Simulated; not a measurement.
# Ta2Cu2N4, PBE +U: a self-consistent calculation at fixed positions

Program: an electronic-structure code (development build), plane waves with its own PAW datasets. The cell matches entry 4030363 of the Crystallography Open Database, at 1.022 times its volume per atom.

## Input

Lengths are in Å, energies in eV and positions fractional. Keys for the starting density, mixing and convergence are left out.

```yaml
crystal:
  lattice:
    - [6.318342, 0.0, 0.0]
    - [-1.579585, 2.735926, 0.0]
    - [0.0, -1.823948, 5.855617]
  atoms:
    - { symbol: Ta, position: [0.25, 0.0, 0.5] }
    - { symbol: Ta, position: [0.75, 0.0, 0.5] }
    - { symbol: Cu, position: [0.0, 0.0, 0.0] }
    - { symbol: Cu, position: [0.5, 0.0, 0.0] }
    - { symbol: "N", position: [0.0595, 0.238, 0.357] }
    - { symbol: "N", position: [0.5595, 0.238, 0.357] }
    - { symbol: "N", position: [0.4405, 0.762, 0.643] }
    - { symbol: "N", position: [0.9405, 0.762, 0.643] }
kpoints:
  mp_grid: { grid: [4, 7, 3], shift: [0.5, 0.5, 0.0] }
magnetization:
  spin_polarized: true
scf:
  occupations: { method: gaussian, width: 0.0877 }
hamiltonian:
  pseudopotentials: { kind: paw }
  xc: pbe
  hubbard:
    projectors: all-electron-ortho-atomic
    sites:
      - { species: Cu, l: d, u_eff: 6.42 }
      - { species: "N", l: p, u_eff: 0.0 }
    v: [{ species: [Cu, "N"], l: [d, p], v: 0.93, r_cut: 2.509 }]
basis:
  ecutwfc: 420
```

## Result

- Free energy: -34651.1290 eV per cell, -4331.3911 eV per atom (its zero depends on the PAW datasets)
- Energy extrapolated to zero smearing: -34651.1290 eV per cell
- Valence electrons: 84
- k-points at the start of the run: 42
- Spin: collinear, with every site's spin moment under 0.01 μB

Electrons near each atom are the smooth valence density's integral over a sphere (radii in Å: Ta 1.40, Cu 1.40, N 1.02). The spheres may overlap, only waves up to 11 Å⁻¹ are summed, and the values aren't ionic charges.

| Atom | Electrons |
|---|---|
| Ta 1 | 12.10 |
| Ta 2 | 12.10 |
| Cu 3 | 18.36 |
| Cu 4 | 18.36 |
| N 5 | 5.18 |
| N 6 | 5.18 |
| N 7 | 5.18 |
| N 8 | 5.18 |

Long-wave Fourier components of the smooth valence density, as its integral over the cell times exp(-iG·r), in electrons:

| h k l | d, Å | Re | Im |
|---|---|---|---|
| 0 0 1 | 5.856 | 2.67 | 0.00 |
| 0 0 2 | 2.928 | 38.5 | 0.00 |
| 0 1 -1 | 2.703 | 25.8 | 0.00 |
| 2 -1 0 | 2.703 | 25.8 | 0.00 |
| 2 0 0 | 2.703 | 25.8 | 0.00 |
| 0 1 0 | 2.612 | 39.0 | 0.00 |
| 2 -1 1 | 2.612 | 39.0 | 0.00 |
| 2 0 -1 | 2.612 | 39.0 | 0.00 |
| 0 1 -2 | 2.322 | 24.1 | 0.00 |
| 2 -1 -1 | 2.322 | 24.1 | 0.00 |
| 2 0 1 | 2.322 | 24.1 | 0.00 |
| 0 1 1 | 2.159 | 8.16 | 0.00 |
| 2 -1 2 | 2.159 | 8.16 | 0.00 |
| 2 0 -2 | 2.159 | 8.16 | 0.00 |

This state isn't known to be the ground state.
